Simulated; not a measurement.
# Ce2Sn6, PBE +U: a self-consistent calculation at fixed positions

Program: an electronic-structure code (development build), plane waves with its own PAW datasets. The cell matches entry 5910151 of the Crystallography Open Database, at 1.007 times its volume per atom.

## Input

Lengths are in Å, energies in eV and positions fractional. Keys for the starting density, mixing and convergence are left out.

```yaml
crystal:
  lattice:
    - [4.72253131, 0.0, 0.0]
    - [0.0, 9.44506263, 0.0]
    - [0.0, 0.0, 4.72253131]
  atoms:
    - { symbol: Ce, position: [0.0, 0.0, 0.0], spin: 1.0 }
    - { symbol: Ce, position: [0.0, 0.5, 0.0], spin: -1.0 }
    - { symbol: Sn, position: [0.0, 0.25, 0.5], spin: 0.0 }
    - { symbol: Sn, position: [0.0, 0.75, 0.5], spin: 0.0 }
    - { symbol: Sn, position: [0.5, 0.0, 0.5], spin: 0.0 }
    - { symbol: Sn, position: [0.5, 0.5, 0.5], spin: 0.0 }
    - { symbol: Sn, position: [0.5, 0.25, 0.0], spin: 0.0 }
    - { symbol: Sn, position: [0.5, 0.75, 0.0], spin: 0.0 }
kpoints:
  mp_grid: { grid: [4, 2, 4], shift: [0.5, 0.5, 0.5] }
magnetization:
  spin_polarized: true
scf:
  occupations: { method: fermi_dirac, width: 0.0127 }
hamiltonian:
  pseudopotentials: { kind: paw }
  xc: pbe
  hubbard:
    projectors: all-electron-ortho-atomic
    sites: [{ species: Ce, l: f, u_eff: 3.27 }]
basis:
  ecutwfc: 420
```

## Result

- Free energy: -49299.3248 eV per cell, -6162.4156 eV per atom (its zero depends on the PAW datasets)
- Energy extrapolated to zero smearing: -49299.3247 eV per cell
- Valence electrons: 108
- k-points at the start of the run: 16 (the crystal's symmetry wasn't imposed)
- Spin: collinear
- Total spin moment of the cell: about 0.0 μB

Electrons near each atom are the smooth valence density's integral over a sphere (radii in Å: Ce 1.40, Sn 1.40). The spheres may overlap, only waves up to 11 Å⁻¹ are summed, and the values aren't ionic charges. The spin moments are the program's own, from other spheres that don't overlap.

| Atom | Electrons | Spin moment, μB |
|---|---|---|
| Ce 1 | 9.38 | 1.01 |
| Ce 2 | 9.38 | -1.01 |
| Sn 3 | 12.24 | 0.00 |
| Sn 4 | 12.24 | 0.00 |
| Sn 5 | 12.24 | -0.01 |
| Sn 6 | 12.24 | 0.01 |
| Sn 7 | 12.24 | 0.00 |
| Sn 8 | 12.24 | 0.00 |

Long-wave Fourier components of the smooth valence density, as its integral over the cell times exp(-iG·r), in electrons:

| h k l | d, Å | Re | Im |
|---|---|---|---|
| 0 2 0 | 4.723 | -6.12 | 0.00 |
| 0 0 1 | 4.723 | -6.12 | 0.00 |
| 1 0 0 | 4.723 | -6.12 | 0.00 |
| 0 2 1 | 3.339 | -7.12 | 0.00 |
| 0 2 -1 | 3.339 | -7.12 | 0.00 |
| 1 2 0 | 3.339 | -7.11 | 0.00 |
| 1 -2 0 | 3.339 | -7.11 | 0.00 |
| 1 0 1 | 3.339 | -7.11 | 0.00 |
| 1 0 -1 | 3.339 | -7.11 | 0.00 |
| 1 2 1 | 2.727 | 52.3 | 0.00 |
| 1 2 -1 | 2.727 | 52.3 | 0.00 |
| 1 -2 1 | 2.727 | 52.3 | 0.00 |
| 1 -2 -1 | 2.727 | 52.3 | 0.00 |
| 0 4 0 | 2.361 | 43.8 | 0.00 |

This state isn't known to be the ground state. An open f shell has many self-consistent states, and a run often ends in a higher one.
